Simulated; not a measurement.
# TaNiSn, a composed functional: a self-consistent calculation at fixed positions

Program: an electronic-structure code (development build), plane waves with its own PAW datasets. The cell is a known structure type with other elements put in, then strained and with its atoms displaced. It was generated, and needn't be a real material.

## Input

Lengths are in Å, energies in eV and positions fractional. Keys for the starting density, mixing and convergence are left out.

```yaml
crystal:
  lattice:
    - [-0.00641, 2.98562, 2.985088]
    - [2.994986, -0.009313, 2.987991]
    - [2.967757, 2.961295, 0.017916]
  atoms:
    - { symbol: Ta, position: [0.96484, 0.968165, 0.009622] }
    - { symbol: Ni, position: [0.447921, 0.497852, 0.511285] }
    - { symbol: Sn, position: [0.275503, 0.132354, 0.330096] }
kpoints:
  mp_grid: { grid: [3, 3, 3], shift: [0, 0, 0] }
magnetization:
  spin_polarized: false
scf:
  occupations: { method: methfessel_paxton, width: 0.0981 }
hamiltonian:
  pseudopotentials: { kind: paw }
  xc:
    exchange: pbe
    correlation: pbe
    exx: { coeff: 0.445, omega: 0.193 }
basis:
  ecutwfc: 420
```

## Result

The hybrid ran on the mesh above. Its free energy and density were then corrected to a 5×5×5 mesh, by adding the change that a PBE run showed between the two meshes.

- Free energy: -21797.0680 eV per cell, -7265.6893 eV per atom (its zero depends on the PAW datasets)
- Valence electrons: 45
- k-points at the start of the run: 14
- Spin: not polarised

Electrons near each atom are the smooth valence density's integral over a sphere (radii in Å: Ta 1.40, Ni 1.38, Sn 1.40). The spheres may overlap, only waves up to 11 Å⁻¹ are summed, and the values aren't ionic charges.

| Atom | Electrons |
|---|---|
| Ta 1 | 11.28 |
| Ni 2 | 18.05 |
| Sn 3 | 13.23 |

Long-wave Fourier components of the smooth valence density, as its integral over the cell times exp(-iG·r), in electrons:

| h k l | d, Å | Re | Im |
|---|---|---|---|
| 0 1 0 | 3.456 | -1.02 | -5.41 |
| 1 0 0 | 3.452 | -7.99 | -12.1 |
| 1 1 1 | 3.442 | -7.72 | 7.87 |
| 0 0 1 | 3.414 | -11.5 | -7.31 |
| 0 1 1 | 2.984 | 12.0 | -1.83 |
| 1 0 1 | 2.978 | 13.1 | 9.61 |
| 1 1 0 | 2.978 | 11.9 | 2.69 |
| 1 -1 0 | 2.120 | 17.9 | -0.89 |
| 1 2 1 | 2.115 | 17.8 | 9.28 |
| 2 1 1 | 2.111 | 17.9 | 7.83 |
| 1 0 -1 | 2.100 | 18.7 | 7.10 |
| 0 1 -1 | 2.100 | 16.4 | 7.14 |
| 1 1 2 | 2.096 | 19.4 | 0.97 |
| 0 2 1 | 1.807 | -10.6 | 3.87 |

This state isn't known to be the ground state.
